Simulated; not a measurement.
# PtRb2Br6, a composed functional: a self-consistent calculation at fixed positions

Program: an electronic-structure code (development build), plane waves with its own PAW datasets. The cell is a known structure type with other elements put in, at an estimated volume. It was generated, and needn't be a real material.

## Input

Lengths are in Å, energies in eV and positions fractional. Keys for the starting density, mixing and convergence are left out.

```yaml
crystal:
  lattice:
    - [0.0, 5.159411, 5.159411]
    - [5.159411, 0.0, 5.159411]
    - [5.159411, 5.159411, 0.0]
  atoms:
    - { symbol: Pt, position: [0.0, 0.0, 0.0] }
    - { symbol: Rb, position: [0.25, 0.25, 0.25] }
    - { symbol: Rb, position: [0.75, 0.75, 0.75] }
    - { symbol: Br, position: [0.765, 0.235, 0.235] }
    - { symbol: Br, position: [0.235, 0.765, 0.235] }
    - { symbol: Br, position: [0.235, 0.765, 0.765] }
    - { symbol: Br, position: [0.765, 0.235, 0.765] }
    - { symbol: Br, position: [0.235, 0.235, 0.765] }
    - { symbol: Br, position: [0.765, 0.765, 0.235] }
kpoints:
  mp_grid: { grid: [3, 3, 3], shift: [0.0, 0.0, 0.0] }
magnetization:
  spin_polarized: false
scf:
  occupations: { method: fermi_dirac, width: 0.0725 }
  lower_state_search: "off"
hamiltonian:
  pseudopotentials: { kind: paw }
  xc: { exchange: rpbe, correlation: pbe }
basis:
  ecutwfc: 420
```

## Result

- Free energy: -35830.3598 eV per cell, -3981.1511 eV per atom (its zero depends on the PAW datasets)
- Energy extrapolated to zero smearing: -35830.3598 eV per cell
- Valence electrons: 78
- k-points at the start of the run: 4
- Spin: not polarised

Electrons near each atom are the smooth valence density's integral over a sphere (radii in Å: Pt 1.40, Rb 1.40, Br 1.40). The spheres may overlap, only waves up to 11 Å⁻¹ are summed, and the values aren't ionic charges.

| Atom | Electrons |
|---|---|
| Pt 1 | 17.23 |
| Rb 2 | 7.46 |
| Rb 3 | 7.46 |
| Br 4 | 6.16 |
| Br 5 | 6.16 |
| Br 6 | 6.16 |
| Br 7 | 6.16 |
| Br 8 | 6.16 |
| Br 9 | 6.16 |

Long-wave Fourier components of the smooth valence density, as its integral over the cell times exp(-iG·r), in electrons:

| h k l | d, Å | Re | Im |
|---|---|---|---|
| 0 0 1 | 5.958 | 18.7 | 0.00 |
| 0 1 0 | 5.958 | 18.7 | 0.00 |
| 1 0 0 | 5.958 | 18.7 | 0.00 |
| 1 1 1 | 5.958 | 18.7 | 0.00 |
| 0 1 1 | 5.159 | 12.1 | 0.00 |
| 1 0 1 | 5.159 | 12.1 | 0.00 |
| 1 1 0 | 5.159 | 12.1 | 0.00 |
| 0 1 -1 | 3.648 | 15.2 | 0.00 |
| 1 0 -1 | 3.648 | 15.2 | 0.00 |
| 1 1 2 | 3.648 | 15.2 | 0.00 |
| 1 2 1 | 3.648 | 15.2 | 0.00 |
| 1 -1 0 | 3.648 | 15.2 | 0.00 |
| 2 1 1 | 3.648 | 15.2 | 0.00 |
| 0 1 2 | 3.111 | 10.6 | 0.00 |

This state isn't known to be the ground state.
